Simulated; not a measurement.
# Mo2O8Br2Fe2, PBE: a self-consistent calculation at fixed positions

Program: an electronic-structure code (development build), plane waves with its own PAW datasets. The cell is a known structure type with other elements put in, then strained and with its atoms displaced. It was generated, and needn't be a real material.

## Input

Lengths are in Å, energies in eV and positions fractional. Keys for the starting density, mixing and convergence are left out.

```yaml
crystal:
  lattice:
    - [6.890813, -0.002647, -0.005133]
    - [-0.002647, 6.85938, 0.039001]
    - [-0.003907, 0.029688, 5.242746]
  atoms:
    - { symbol: Mo, position: [0.779526, 0.252107, 0.975606] }
    - { symbol: Mo, position: [0.260832, 0.7308, 0.003165] }
    - { symbol: O, position: [0.247923, 0.97429, 0.172052] }
    - { symbol: O, position: [0.53817, 0.25555, 0.244802] }
    - { symbol: O, position: [0.240372, 0.530713, 0.186964] }
    - { symbol: O, position: [0.96569, 0.258928, 0.206949] }
    - { symbol: O, position: [0.75783, 0.046857, 0.812694] }
    - { symbol: O, position: [0.053916, 0.751798, 0.805892] }
    - { symbol: O, position: [0.746764, 0.454162, 0.802382] }
    - { symbol: O, position: [0.467918, 0.743423, 0.780699] }
    - { symbol: Br, position: [0.268804, 0.253827, 0.686035] }
    - { symbol: Br, position: [0.747136, 0.754368, 0.29184] }
    - { symbol: Fe, position: [0.271168, 0.246594, 0.275528] }
    - { symbol: Fe, position: [0.774255, 0.759302, 0.759869] }
kpoints:
  mp_grid: { grid: [3, 3, 4], shift: [0.0, 0.0, 0.5] }
magnetization:
  spin_polarized: false
scf:
  occupations: { method: cold, width: 0.0175 }
  lower_state_search: "off"
hamiltonian:
  pseudopotentials: { kind: paw }
  xc: pbe
basis:
  ecutwfc: 420
```

## Result

- Free energy: -28974.3992 eV per cell, -2069.5999 eV per atom (its zero depends on the PAW datasets)
- Energy extrapolated to zero smearing: -28974.3981 eV per cell
- Valence electrons: 122
- k-points at the start of the run: 18
- Spin: not polarised

Electrons near each atom are the smooth valence density's integral over a sphere (radii in Å: Mo 1.40, O 0.95, Br 1.40, Fe 1.40). The spheres may overlap, only waves up to 11 Å⁻¹ are summed, and the values aren't ionic charges.

| Atom | Electrons |
|---|---|
| Mo 1 | 14.52 |
| Mo 2 | 14.18 |
| O 3 | 5.61 |
| O 4 | 5.51 |
| O 5 | 5.82 |
| O 6 | 5.69 |
| O 7 | 5.84 |
| O 8 | 5.73 |
| O 9 | 5.81 |
| O 10 | 5.61 |
| Br 11 | 6.16 |
| Br 12 | 6.02 |
| Fe 13 | 16.14 |
| Fe 14 | 15.60 |

Long-wave Fourier components of the smooth valence density, as its integral over the cell times exp(-iG·r), in electrons:

| h k l | d, Å | Re | Im |
|---|---|---|---|
| 1 0 0 | 6.891 | 1.22 | -0.62 |
| 0 1 0 | 6.859 | -1.03 | -1.30 |
| 0 0 1 | 5.242 | 29.8 | 1.41 |
| 1 -1 0 | 4.863 | 6.17 | 0.13 |
| 1 1 0 | 4.859 | -5.32 | 3.22 |
| 0 1 1 | 4.188 | -32.2 | 5.10 |
| 1 0 -1 | 4.175 | 36.8 | -1.12 |
| 1 0 1 | 4.169 | -29.0 | 5.02 |
| 0 1 -1 | 4.143 | 30.8 | 3.88 |
| 1 -1 -1 | 3.582 | -22.6 | 5.39 |
| 1 1 1 | 3.576 | 23.0 | 1.50 |
| 1 1 -1 | 3.551 | 24.1 | -5.77 |
| 1 -1 1 | 3.549 | -24.2 | 2.07 |
| 2 0 0 | 3.445 | -48.6 | 9.95 |

This state isn't known to be the ground state.
